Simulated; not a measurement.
# Ag4O8Al4, r2SCAN: a self-consistent calculation at fixed positions

Program: an electronic-structure code (development build), plane waves with its own PAW datasets. The cell is a slab in vacuum. It was generated, and needn't be a real material.

## Input

Lengths are in Å, energies in eV and positions fractional. Keys for the starting density, mixing and convergence are left out.

```yaml
crystal:
  lattice:
    - [12.462016, 0.0, 0.0]
    - [0.050184, -2.877882, 0.0]
    - [0.0, 0.0, 21.22843841]
  atoms:
    - { symbol: Ag, position: [0.264439, 0.241875, 0.47556841] }
    - { symbol: Ag, position: [0.26086, 0.779146, 0.5982482] }
    - { symbol: Ag, position: [0.742618, 0.196367, 0.40040628] }
    - { symbol: Ag, position: [0.75602, 0.782816, 0.51796138] }
    - { symbol: O, position: [0.084088, 0.281567, 0.48424294] }
    - { symbol: O, position: [0.090725, 0.752532, 0.59959372] }
    - { symbol: O, position: [0.588565, 0.21921, 0.40428373] }
    - { symbol: O, position: [0.58944, 0.756174, 0.51520793] }
    - { symbol: O, position: [0.432793, 0.289899, 0.47697789] }
    - { symbol: O, position: [0.436681, 0.801279, 0.59283646] }
    - { symbol: O, position: [0.917672, 0.279656, 0.40446391] }
    - { symbol: O, position: [0.918674, 0.762273, 0.52104555] }
    - { symbol: Al, position: [0.991127, 0.741876, 0.44051615] }
    - { symbol: Al, position: [0.007286, 0.25122, 0.56083796] }
    - { symbol: Al, position: [0.492991, 0.784115, 0.44232656] }
    - { symbol: Al, position: [0.515676, 0.264815, 0.56007666] }
kpoints:
  mp_grid: { grid: [2, 6, 1], shift: [0.5, 0.5, 0.0] }
magnetization:
  spin_polarized: false
scf:
  occupations: { method: fermi_dirac, width: 0.0719 }
  lower_state_search: "off"
hamiltonian:
  pseudopotentials: { kind: paw }
  xc: r2scan
efield:
  axis: 3
  dipole_correction: true
  amplitude: -0.206
basis:
  ecutwfc: 500
```

## Result

- Free energy: -37131.6593 eV per cell, -2320.7287 eV per atom (its zero depends on the PAW datasets)
- Energy extrapolated to zero smearing: -37131.6565 eV per cell
- Valence electrons: 136
- k-points at the start of the run: 6
- Spin: not polarised

Electrons near each atom are the smooth valence density's integral over a sphere (radii in Å: Ag 1.40, O 0.95, Al 1.40). The spheres may overlap, only waves up to 11 Å⁻¹ are summed, and the values aren't ionic charges.

| Atom | Electrons |
|---|---|
| Ag 1 | 18.03 |
| Ag 2 | 18.01 |
| Ag 3 | 18.24 |
| Ag 4 | 18.22 |
| O 5 | 5.75 |
| O 6 | 5.69 |
| O 7 | 5.73 |
| O 8 | 5.82 |
| O 9 | 5.91 |
| O 10 | 5.75 |
| O 11 | 5.75 |
| O 12 | 5.81 |
| Al 13 | 3.16 |
| Al 14 | 2.99 |
| Al 15 | 3.59 |
| Al 16 | 3.20 |

Long-wave Fourier components of the smooth valence density, as its integral over the cell times exp(-iG·r), in electrons:

| h k l | d, Å | Re | Im |
|---|---|---|---|
| 0 0 1 | 21.228 | -122 | -0.84 |
| 1 0 0 | 12.460 | -3.54 | 1.52 |
| 1 0 1 | 10.746 | 25.0 | -0.97 |
| 1 0 -1 | 10.746 | -18.7 | -1.87 |
| 0 0 2 | 10.614 | 85.9 | 1.55 |
| 1 0 2 | 8.080 | -34.8 | 0.40 |
| 1 0 -2 | 8.080 | 30.4 | 2.02 |
| 0 0 3 | 7.076 | -41.9 | -2.03 |
| 2 0 0 | 6.230 | -36.1 | 2.50 |
| 1 0 3 | 6.153 | 27.4 | 0.00 |
| 1 0 -3 | 6.153 | -25.7 | -2.20 |
| 2 0 1 | 5.978 | 31.1 | -1.50 |
| 2 0 -1 | 5.978 | 33.0 | -3.81 |
| 2 0 2 | 5.373 | -20.2 | 1.08 |

This state isn't known to be the ground state.
